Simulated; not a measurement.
# Se2NdRb, r2SCAN: a self-consistent calculation at fixed positions

Program: an electronic-structure code (development build), plane waves with its own PAW datasets. The cell is strained, with displaced atoms. It was generated, and needn't be a real material.

## Input

Lengths are in Å, energies in eV and positions fractional. Keys for the starting density, mixing and convergence are left out.

```yaml
crystal:
  lattice:
    - [2.161065, 3.762137, -0.011285]
    - [-2.16589, 3.764923, -0.027936]
    - [0.031998, -2.550348, 7.56052]
  atoms:
    - { symbol: Se, position: [0.219016, 0.248784, 0.681562] }
    - { symbol: Se, position: [0.787683, 0.821317, 0.336615] }
    - { symbol: Nd, position: [0.570023, 0.519532, 0.582888] }
    - { symbol: Rb, position: [0.980953, 0.95069, 0.046175] }
kpoints:
  mp_grid: { grid: [5, 5, 3], shift: [0.0, 0.5, 0.0] }
magnetization:
  spin_polarized: false
scf:
  occupations: { method: fermi_dirac }
  lower_state_search: standard
hamiltonian:
  pseudopotentials: { kind: paw }
  xc: r2scan
basis:
  ecutwfc: 500
```

## Result

- Free energy: -21582.5371 eV per cell, -5395.6343 eV per atom (its zero depends on the PAW datasets)
- Energy extrapolated to zero smearing: -21582.3584 eV per cell
- Valence electrons: 55
- k-points at the start of the run: 38
- Spin: not polarised

Electrons near each atom are the smooth valence density's integral over a sphere (radii in Å: Se 1.40, Nd 1.40, Rb 1.40). The spheres may overlap, only waves up to 11 Å⁻¹ are summed, and the values aren't ionic charges.

| Atom | Electrons |
|---|---|
| Se 1 | 15.45 |
| Se 2 | 15.09 |
| Nd 3 | 11.71 |
| Rb 4 | 7.49 |

Long-wave Fourier components of the smooth valence density, as its integral over the cell times exp(-iG·r), in electrons:

| h k l | d, Å | Re | Im |
|---|---|---|---|
| 0 0 1 | 7.547 | -17.2 | 4.48 |
| 0 0 2 | 3.773 | -5.42 | -8.52 |
| 1 1 -1 | 3.719 | -3.15 | 3.63 |
| 1 0 0 | 3.700 | 3.17 | 4.00 |
| 0 1 0 | 3.695 | 2.36 | 1.35 |
| 0 1 -1 | 3.575 | -11.7 | 9.75 |
| 1 1 0 | 3.560 | -10.0 | 3.17 |
| 1 0 -1 | 3.558 | -10.9 | 1.73 |
| 1 1 -2 | 3.149 | 28.0 | 4.46 |
| 1 0 1 | 3.128 | 25.4 | -7.70 |
| 0 1 1 | 3.111 | 26.2 | -8.65 |
| 0 1 -2 | 2.907 | 13.2 | -3.46 |
| 1 0 -2 | 2.886 | 12.4 | 0.40 |
| 1 1 1 | 2.879 | 17.3 | 1.05 |

This state isn't known to be the ground state.
